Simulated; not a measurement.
# F6Pb2TeFe, HSE06: a self-consistent calculation at fixed positions

Program: an electronic-structure code (development build), plane waves with its own PAW datasets. The cell is a known structure type with other elements put in, at an estimated volume. It was generated, and needn't be a real material.

## Input

Lengths are in Å, energies in eV and positions fractional. Keys for the starting density, mixing and convergence are left out.

```yaml
crystal:
  lattice:
    - [0.0, 4.118765, 4.118765]
    - [4.118765, 0.0, 4.118765]
    - [4.118765, 4.118765, 0.0]
  atoms:
    - { symbol: F, position: [0.7392, 0.2608, 0.2608] }
    - { symbol: F, position: [0.2608, 0.7392, 0.2608] }
    - { symbol: F, position: [0.2608, 0.7392, 0.7392] }
    - { symbol: F, position: [0.7392, 0.2608, 0.7392] }
    - { symbol: F, position: [0.2608, 0.2608, 0.7392] }
    - { symbol: F, position: [0.7392, 0.7392, 0.2608] }
    - { symbol: Pb, position: [0.25, 0.25, 0.25] }
    - { symbol: Pb, position: [0.75, 0.75, 0.75] }
    - { symbol: Te, position: [0.5, 0.5, 0.5] }
    - { symbol: Fe, position: [0.0, 0.0, 0.0] }
kpoints:
  mp_grid: { grid: [2, 2, 2], shift: [0, 0, 0] }
magnetization:
  spin_polarized: false
scf:
  occupations: { method: fermi_dirac }
hamiltonian:
  pseudopotentials: { kind: paw }
  xc: hse06
basis:
  ecutwfc: 420
```

## Result

The hybrid ran on the mesh above. Its free energy and density were then corrected to a 4×4×4 mesh, by adding the change that a PBE run showed between the two meshes.

- Free energy: -40121.2305 eV per cell, -4012.1231 eV per atom (its zero depends on the PAW datasets)
- Valence electrons: 102
- k-points at the start of the run: 3
- Spin: not polarised

Electrons near each atom are the smooth valence density's integral over a sphere (radii in Å: F 0.96, Pb 1.40, Te 1.40, Fe 1.40). The spheres may overlap, only waves up to 11 Å⁻¹ are summed, and the values aren't ionic charges.

| Atom | Electrons |
|---|---|
| F 1 | 6.80 |
| F 2 | 6.80 |
| F 3 | 6.80 |
| F 4 | 6.80 |
| F 5 | 6.80 |
| F 6 | 6.80 |
| Pb 7 | 11.90 |
| Pb 8 | 11.90 |
| Te 9 | 14.80 |
| Fe 10 | 15.30 |

Long-wave Fourier components of the smooth valence density, as its integral over the cell times exp(-iG·r), in electrons:

| h k l | d, Å | Re | Im |
|---|---|---|---|
| 0 0 1 | 4.756 | -1.13 | 0.00 |
| 0 1 0 | 4.756 | -1.13 | 0.00 |
| 1 0 0 | 4.756 | -1.13 | 0.00 |
| 1 1 1 | 4.756 | -1.13 | 0.00 |
| 0 1 1 | 4.119 | 17.5 | 0.00 |
| 1 0 1 | 4.119 | 17.5 | 0.00 |
| 1 1 0 | 4.119 | 17.5 | 0.00 |
| 0 1 -1 | 2.912 | 24.1 | 0.00 |
| 1 0 -1 | 2.912 | 24.1 | 0.00 |
| 1 1 2 | 2.912 | 24.1 | 0.00 |
| 1 2 1 | 2.912 | 24.1 | 0.00 |
| 1 -1 0 | 2.912 | 24.1 | 0.00 |
| 2 1 1 | 2.912 | 24.1 | 0.00 |
| 0 1 2 | 2.484 | 3.02 | 0.00 |

This state isn't known to be the ground state.
